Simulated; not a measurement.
# C2N2Br2H10, PBE: a self-consistent calculation at fixed positions

Program: an electronic-structure code (development build), plane waves with its own PAW datasets. The cell comes from a database entry, at a slightly scaled volume.

## Input

Lengths are in Å, energies in eV and positions fractional. Keys for the starting density, mixing and convergence are left out.

```yaml
crystal:
  lattice:
    - [0.0, 4.764331, 0.0]
    - [7.579208, -2.382165, 0.0]
    - [0.9462, 0.0, -4.725384]
  atoms:
    - { symbol: C, position: [0.47174, 0.94348, 0.6484] }
    - { symbol: C, position: [0.52826, 0.05652, 0.3516] }
    - { symbol: "N", position: [0.3742, 0.7484, 0.6342] }
    - { symbol: "N", position: [0.6258, 0.2516, 0.3658] }
    - { symbol: Br, position: [0.1511, 0.3022, 0.82838] }
    - { symbol: Br, position: [0.8489, 0.6978, 0.17162] }
    - { symbol: H, position: [0.6475, 0.963, 0.754] }
    - { symbol: H, position: [0.6845, 0.037, 0.246] }
    - { symbol: H, position: [0.3525, 0.037, 0.246] }
    - { symbol: H, position: [0.3155, 0.963, 0.754] }
    - { symbol: H, position: [0.336921, 0.673841, 0.835164] }
    - { symbol: H, position: [0.663079, 0.326159, 0.164836] }
    - { symbol: H, position: [0.526694, 0.712969, 0.5286] }
    - { symbol: H, position: [0.813726, 0.287031, 0.4714] }
    - { symbol: H, position: [0.473306, 0.287031, 0.4714] }
    - { symbol: H, position: [0.186274, 0.712969, 0.5286] }
kpoints:
  mp_grid: { grid: [4, 3, 4], shift: [0.5, 0.0, 0.0] }
magnetization:
  spin_polarized: false
scf:
  occupations: { method: fermi_dirac }
  lower_state_search: "off"
hamiltonian:
  pseudopotentials: { kind: paw }
  xc: pbe
basis:
  ecutwfc: 420
```

## Result

- Free energy: -6999.3761 eV per cell, -437.4610 eV per atom (its zero depends on the PAW datasets)
- Energy extrapolated to zero smearing: -6999.3761 eV per cell
- Valence electrons: 42
- k-points at the start of the run: 24
- Spin: not polarised

Electrons near each atom are the smooth valence density's integral over a sphere (radii in Å: C 1.06, N 1.02, Br 1.40, H 0.66). The spheres may overlap, only waves up to 11 Å⁻¹ are summed, and the values aren't ionic charges.

| Atom | Electrons |
|---|---|
| C 1 | 4.98 |
| C 2 | 4.98 |
| N 3 | 5.67 |
| N 4 | 5.67 |
| Br 5 | 6.10 |
| Br 6 | 6.10 |
| H 7 | 1.06 |
| H 8 | 1.06 |
| H 9 | 1.06 |
| H 10 | 1.06 |
| H 11 | 0.93 |
| H 12 | 0.93 |
| H 13 | 0.94 |
| H 14 | 0.94 |
| H 15 | 0.94 |
| H 16 | 0.94 |

Long-wave Fourier components of the smooth valence density, as its integral over the cell times exp(-iG·r), in electrons:

| h k l | d, Å | Re | Im |
|---|---|---|---|
| 0 1 0 | 7.432 | 4.63 | 0.00 |
| 0 0 1 | 4.725 | -6.69 | 0.00 |
| 1 0 0 | 4.537 | -9.52 | 0.00 |
| 1 -1 0 | 4.537 | -9.52 | 0.00 |
| 0 1 1 | 4.398 | -6.61 | 0.00 |
| 0 2 0 | 3.716 | -10.1 | 0.00 |
| 0 1 -1 | 3.674 | -1.14 | 0.00 |
| 1 1 0 | 3.434 | -5.34 | 0.00 |
| 1 -2 0 | 3.434 | -5.34 | 0.00 |
| 1 -1 -1 | 3.375 | 19.8 | 0.00 |
| 1 0 1 | 3.375 | 19.8 | 0.00 |
| 0 2 1 | 3.247 | -4.57 | 0.00 |
| 1 0 -1 | 3.179 | -1.89 | 0.00 |
| 1 -1 1 | 3.179 | -1.89 | 0.00 |

This state isn't known to be the ground state.
